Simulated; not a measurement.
# Sr3V2O8, LDA: a self-consistent calculation at fixed positions

Program: an electronic-structure code (development build), plane waves with its own PAW datasets. The cell matches entry 9017488 of the Crystallography Open Database, at 1.000 times its volume per atom.

## Input

Lengths are in Å, energies in eV and positions fractional. Keys for the starting density, mixing and convergence are left out.

```yaml
crystal:
  lattice:
    - [2.8107, 1.62276, 6.6999]
    - [-2.8107, 1.62276, 6.6999]
    - [0.0, -3.24552, 6.6999]
  atoms:
    - { symbol: Sr, position: [0.0, 0.0, 0.0] }
    - { symbol: Sr, position: [0.7975, 0.7975, 0.7975] }
    - { symbol: Sr, position: [0.2025, 0.2025, 0.2025] }
    - { symbol: V, position: [0.5945, 0.5945, 0.5945] }
    - { symbol: V, position: [0.4055, 0.4055, 0.4055] }
    - { symbol: O, position: [0.6749, 0.6749, 0.6749] }
    - { symbol: O, position: [0.3251, 0.3251, 0.3251] }
    - { symbol: O, position: [0.7274, 0.2451, 0.7274] }
    - { symbol: O, position: [0.7274, 0.7274, 0.2451] }
    - { symbol: O, position: [0.2451, 0.7274, 0.7274] }
    - { symbol: O, position: [0.2726, 0.7549, 0.2726] }
    - { symbol: O, position: [0.7549, 0.2726, 0.2726] }
    - { symbol: O, position: [0.2726, 0.2726, 0.7549] }
kpoints:
  mp_grid: { grid: [4, 4, 4], shift: [0.5, 0.5, 0.5] }
magnetization:
  spin_polarized: false
scf:
  occupations: { method: fermi_dirac }
  lower_state_search: "off"
hamiltonian:
  pseudopotentials: { kind: paw }
  xc: lda
basis:
  ecutwfc: 420
```

## Result

- Free energy: -20513.2955 eV per cell, -1577.9458 eV per atom (its zero depends on the PAW datasets)
- Energy extrapolated to zero smearing: -20513.2955 eV per cell
- Valence electrons: 104
- k-points at the start of the run: 10
- Spin: not polarised

Electrons near each atom are the smooth valence density's integral over a sphere (radii in Å: Sr 1.40, V 1.40, O 0.95). The spheres may overlap, only waves up to 11 Å⁻¹ are summed, and the values aren't ionic charges.

| Atom | Electrons |
|---|---|
| Sr 1 | 8.00 |
| Sr 2 | 8.02 |
| Sr 3 | 8.02 |
| V 4 | 15.87 |
| V 5 | 15.87 |
| O 6 | 5.76 |
| O 7 | 5.76 |
| O 8 | 5.74 |
| O 9 | 5.74 |
| O 10 | 5.74 |
| O 11 | 5.74 |
| O 12 | 5.74 |
| O 13 | 5.74 |

Long-wave Fourier components of the smooth valence density, as its integral over the cell times exp(-iG·r), in electrons:

| h k l | d, Å | Re | Im |
|---|---|---|---|
| 1 1 1 | 6.700 | 0.92 | 0.00 |
| 0 0 1 | 4.731 | -14.0 | 0.00 |
| 0 1 0 | 4.731 | -14.0 | 0.00 |
| 1 0 0 | 4.731 | -14.0 | 0.00 |
| 1 0 1 | 4.381 | 7.83 | 0.00 |
| 1 1 0 | 4.381 | 7.83 | 0.00 |
| 0 1 1 | 4.381 | 7.83 | 0.00 |
| 1 1 2 | 3.497 | -15.0 | 0.00 |
| 1 2 1 | 3.497 | -15.0 | 0.00 |
| 2 1 1 | 3.497 | -15.0 | 0.00 |
| 2 2 2 | 3.350 | -22.8 | 0.00 |
| 1 2 2 | 3.100 | 20.9 | 0.00 |
| 2 1 2 | 3.100 | 20.9 | 0.00 |
| 2 2 1 | 3.100 | 20.9 | 0.00 |

This state isn't known to be the ground state.
